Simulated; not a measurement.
# CaAl2Ga2Tm2As2, a composed functional: a self-consistent calculation at fixed positions

Program: an electronic-structure code (development build), plane waves with its own PAW datasets. The cell is a stack of two films. It was generated, and needn't be a real material.

## Input

Lengths are in Å, energies in eV and positions fractional. Keys for the starting density, mixing and convergence are left out.

```yaml
crystal:
  lattice:
    - [4.155534, -0.006365, -0.01302]
    - [-2.083279, 3.577466, -0.0115]
    - [-0.045645, -0.072906, 14.549281]
  atoms:
    - { symbol: Ca, position: [0.186486, 0.142815, 0.438082] }
    - { symbol: Al, position: [0.579282, 0.854027, 0.245357] }
    - { symbol: Al, position: [0.836676, 0.531453, 0.129671] }
    - { symbol: Ga, position: [0.579477, 0.814864, 0.089737] }
    - { symbol: Ga, position: [0.921877, 0.51581, 0.313248] }
    - { symbol: Tm, position: [0.015718, 0.938258, 0.704093] }
    - { symbol: Tm, position: [0.627003, 0.290151, 0.962525] }
    - { symbol: As, position: [0.709485, 0.291977, 0.612668] }
    - { symbol: As, position: [0.469719, 0.659047, 0.828816] }
kpoints:
  mp_grid: { grid: [5, 5, 2], shift: [0.5, 0.0, 0.5] }
magnetization:
  spin_polarized: false
scf:
  occupations: { method: fermi_dirac, width: 0.0175 }
  lower_state_search: "off"
hamiltonian:
  pseudopotentials: { kind: paw }
  xc:
    exchange: { pbe: { weight: 1.0, kappa: 1.104, mu: 0.2303 } }
    correlation: { pbe: { weight: 1.0, beta: 0.0471 } }
basis:
  ecutwfc: 420
```

## Result

- Free energy: -46136.8086 eV per cell, -5126.3121 eV per atom (its zero depends on the PAW datasets)
- Energy extrapolated to zero smearing: -46136.7931 eV per cell
- Valence electrons: 118
- k-points at the start of the run: 25
- Spin: not polarised

Electrons near each atom are the smooth valence density's integral over a sphere (radii in Å: Ca 1.40, Al 1.40, Ga 1.40, Tm 1.40, As 1.40). The spheres may overlap, only waves up to 11 Å⁻¹ are summed, and the values aren't ionic charges.

| Atom | Electrons |
|---|---|
| Ca 1 | 8.38 |
| Al 2 | 2.29 |
| Al 3 | 2.58 |
| Ga 4 | 12.64 |
| Ga 5 | 12.21 |
| Tm 6 | 20.98 |
| Tm 7 | 20.99 |
| As 8 | 14.12 |
| As 9 | 14.09 |

Long-wave Fourier components of the smooth valence density, as its integral over the cell times exp(-iG·r), in electrons:

| h k l | d, Å | Re | Im |
|---|---|---|---|
| 0 0 1 | 14.549 | 10.2 | 22.3 |
| 0 0 2 | 7.274 | -3.88 | -2.70 |
| 0 0 3 | 4.849 | 28.2 | -3.55 |
| 0 0 4 | 3.637 | -4.63 | 4.72 |
| 1 -1 0 | 3.597 | -0.99 | -15.3 |
| 1 0 0 | 3.588 | -6.67 | 24.5 |
| 0 1 0 | 3.574 | 0.23 | -5.49 |
| 1 -1 -1 | 3.493 | -10.8 | -6.24 |
| 1 -1 1 | 3.492 | -0.06 | 23.5 |
| 1 0 -1 | 3.492 | -31.5 | 13.2 |
| 0 1 -1 | 3.479 | -7.47 | -5.90 |
| 1 0 1 | 3.475 | -33.0 | 9.54 |
| 0 1 1 | 3.463 | -5.25 | 19.1 |
| 1 0 -2 | 3.231 | -36.9 | 14.5 |

This state isn't known to be the ground state.
